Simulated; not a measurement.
# Y2Hg2, PBEsol: a self-consistent calculation at fixed positions

Program: an electronic-structure code (development build), plane waves with its own PAW datasets. The cell is disordered. It was generated, and needn't be a real material.

## Input

Lengths are in Å, energies in eV and positions fractional. Keys for the starting density, mixing and convergence are left out.

```yaml
crystal:
  lattice:
    - [6.059996, 0.730722, -0.866171]
    - [0.267957, 4.628419, 0.178954]
    - [0.274023, 0.98548, 3.72517]
  atoms:
    - { symbol: "Y", position: [0.964503, 0.601988, 0.797311] }
    - { symbol: "Y", position: [0.479141, 0.293448, 0.872373] }
    - { symbol: Hg, position: [0.267127, 0.794115, 0.241006] }
    - { symbol: Hg, position: [0.827927, 0.215762, 0.416785] }
kpoints:
  mp_grid: { grid: [3, 4, 5], shift: [0.0, 0.0, 0.5] }
magnetization:
  spin_polarized: false
scf:
  occupations: { method: fermi_dirac }
  lower_state_search: "off"
hamiltonian:
  pseudopotentials: { kind: paw }
  xc: pbesol
basis:
  ecutwfc: 420
```

## Result

- Free energy: -34926.5509 eV per cell, -8731.6377 eV per atom (its zero depends on the PAW datasets)
- Energy extrapolated to zero smearing: -34926.4938 eV per cell
- Valence electrons: 62
- k-points at the start of the run: 31
- Spin: not polarised

Electrons near each atom are the smooth valence density's integral over a sphere (radii in Å: Y 1.40, Hg 1.40). The spheres may overlap, only waves up to 11 Å⁻¹ are summed, and the values aren't ionic charges.

| Atom | Electrons |
|---|---|
| Y 1 | 9.04 |
| Y 2 | 8.94 |
| Hg 3 | 18.74 |
| Hg 4 | 18.86 |

Long-wave Fourier components of the smooth valence density, as its integral over the cell times exp(-iG·r), in electrons:

| h k l | d, Å | Re | Im |
|---|---|---|---|
| 1 0 0 | 6.051 | 6.27 | -1.18 |
| 0 1 0 | 4.352 | -0.19 | -2.89 |
| 1 1 0 | 3.899 | 23.0 | -0.26 |
| 0 0 1 | 3.675 | -5.38 | -10.9 |
| 0 1 1 | 3.361 | 2.37 | -1.46 |
| 1 0 -1 | 3.276 | 0.22 | -10.7 |
| 1 -1 0 | 3.254 | -24.7 | -3.13 |
| 2 0 0 | 3.025 | -9.53 | 16.7 |
| 1 0 1 | 3.021 | -14.8 | -10.8 |
| 1 1 1 | 3.019 | -22.8 | -14.7 |
| 1 -1 -1 | 2.863 | -1.11 | -25.7 |
| 2 1 0 | 2.738 | -2.15 | -5.56 |
| 0 1 -1 | 2.461 | -8.74 | 14.8 |
| 2 0 -1 | 2.447 | 4.24 | -24.8 |

This state isn't known to be the ground state.
